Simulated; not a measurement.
# SmPd2Ga2, PBE: a self-consistent calculation at fixed positions

Program: an electronic-structure code (development build), plane waves with its own PAW datasets. The cell is strained, with displaced atoms. It was generated, and needn't be a real material.

## Input

Lengths are in Å, energies in eV and positions fractional. Keys for the starting density, mixing and convergence are left out.

```yaml
crystal:
  lattice:
    - [0.002316, 4.280369, 0.032879]
    - [4.273148, 0.002316, 0.028604]
    - [2.102413, 2.100744, -5.2529]
  atoms:
    - { symbol: Sm, position: [0.889254, 0.9612, 0.058323] }
    - { symbol: Pd, position: [0.767074, 0.170143, 0.478313] }
    - { symbol: Pd, position: [0.239526, 0.706056, 0.499869] }
    - { symbol: Ga, position: [0.447758, 0.338475, 0.240536] }
    - { symbol: Ga, position: [0.667769, 0.612569, 0.759005] }
kpoints:
  mp_grid: { grid: [5, 5, 4], shift: [0.0, 0.5, 0.5] }
magnetization:
  spin_polarized: true
scf:
  occupations: { method: gaussian, width: 0.0548 }
hamiltonian:
  pseudopotentials: { kind: paw }
  xc: pbe
basis:
  ecutwfc: 420
```

## Result

- Free energy: -29758.2387 eV per cell, -5951.6477 eV per atom (its zero depends on the PAW datasets)
- Energy extrapolated to zero smearing: -29758.2285 eV per cell
- Valence electrons: 78
- k-points at the start of the run: 50
- Spin: collinear
- Total spin moment of the cell: about 6.0 μB

Electrons near each atom are the smooth valence density's integral over a sphere (radii in Å: Sm 1.40, Pd 1.40, Ga 1.40). The spheres may overlap, only waves up to 11 Å⁻¹ are summed, and the values aren't ionic charges. The spin moments are the program's own, from other spheres that don't overlap.

| Atom | Electrons | Spin moment, μB |
|---|---|---|
| Sm 1 | 13.83 | 5.50 |
| Pd 2 | 17.47 | 0.03 |
| Pd 3 | 17.42 | 0.02 |
| Ga 4 | 12.53 | 0.01 |
| Ga 5 | 12.34 | 0.01 |

Long-wave Fourier components of the smooth valence density, as its integral over the cell times exp(-iG·r), in electrons:

| h k l | d, Å | Re | Im |
|---|---|---|---|
| 0 0 1 | 5.283 | -17.7 | -6.70 |
| 1 0 0 | 3.988 | -4.17 | 12.7 |
| 0 1 0 | 3.980 | 0.15 | 1.73 |
| 1 0 1 | 3.946 | -3.39 | 8.54 |
| 0 1 1 | 3.943 | -9.97 | -6.10 |
| 1 1 1 | 3.025 | 4.05 | -8.95 |
| 1 -1 0 | 3.022 | 2.40 | 4.07 |
| 1 0 -1 | 2.740 | 10.0 | 3.64 |
| 0 1 -1 | 2.736 | 17.8 | 6.08 |
| 0 1 2 | 2.700 | 20.8 | 0.43 |
| 1 0 2 | 2.699 | 17.8 | -4.54 |
| 1 1 0 | 2.649 | 24.3 | 13.7 |
| 0 0 2 | 2.641 | 9.29 | -2.36 |
| 1 -1 -1 | 2.625 | 26.1 | -5.54 |

This state isn't known to be the ground state. An open f shell has many self-consistent states, and a run often ends in a higher one.
